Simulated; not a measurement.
# YbGe2Al2, PBE: a self-consistent calculation at fixed positions

Program: an electronic-structure code (development build), plane waves with its own PAW datasets. The cell is a known structure type with other elements put in, then strained and with its atoms displaced. It was generated, and needn't be a real material.

## Input

Lengths are in Å, energies in eV and positions fractional. Keys for the starting density, mixing and convergence are left out.

```yaml
crystal:
  lattice:
    - [1.979106, 3.441589, -0.00257]
    - [-1.998505, 3.452789, -0.010609]
    - [0.013963, -0.013217, 6.892061]
  atoms:
    - { symbol: Yb, position: [0.968326, 0.996679, 0.996435] }
    - { symbol: Ge, position: [0.317849, 0.352958, 0.279889] }
    - { symbol: Ge, position: [0.679183, 0.659617, 0.739228] }
    - { symbol: Al, position: [0.377592, 0.328623, 0.622767] }
    - { symbol: Al, position: [0.683557, 0.635469, 0.354289] }
kpoints:
  mp_grid: { grid: [5, 5, 3], shift: [0.0, 0.5, 0.0] }
magnetization:
  spin_polarized: false
scf:
  occupations: { method: fermi_dirac }
  lower_state_search: "off"
hamiltonian:
  pseudopotentials: { kind: paw }
  xc: pbe
basis:
  ecutwfc: 420
```

## Result

- Free energy: -23460.9797 eV per cell, -4692.1959 eV per atom (its zero depends on the PAW datasets)
- Energy extrapolated to zero smearing: -23460.9355 eV per cell
- Valence electrons: 58
- k-points at the start of the run: 38
- Spin: not polarised

Electrons near each atom are the smooth valence density's integral over a sphere (radii in Å: Yb 1.40, Ge 1.40, Al 1.40). The spheres may overlap, only waves up to 11 Å⁻¹ are summed, and the values aren't ionic charges.

| Atom | Electrons |
|---|---|
| Yb 1 | 22.09 |
| Ge 2 | 13.50 |
| Ge 3 | 13.34 |
| Al 4 | 2.42 |
| Al 5 | 2.47 |

Long-wave Fourier components of the smooth valence density, as its integral over the cell times exp(-iG·r), in electrons:

| h k l | d, Å | Re | Im |
|---|---|---|---|
| 0 0 1 | 6.892 | 15.7 | 0.49 |
| 0 1 0 | 3.454 | 4.76 | 0.73 |
| 1 1 0 | 3.447 | 6.15 | 4.25 |
| 0 0 2 | 3.446 | -2.73 | 3.21 |
| 1 0 0 | 3.437 | 7.57 | 3.59 |
| 0 1 -1 | 3.094 | 34.1 | 0.32 |
| 1 1 -1 | 3.088 | 1.71 | 2.64 |
| 0 1 1 | 3.081 | 3.18 | 2.42 |
| 1 1 1 | 3.078 | 33.8 | 2.36 |
| 1 0 1 | 3.078 | 0.67 | 4.42 |
| 1 0 -1 | 3.074 | 35.0 | 4.34 |
| 0 1 -2 | 2.446 | 20.4 | 0.17 |
| 1 1 -2 | 2.442 | 25.9 | 3.63 |
| 1 0 2 | 2.435 | 24.5 | 2.26 |

This state isn't known to be the ground state.
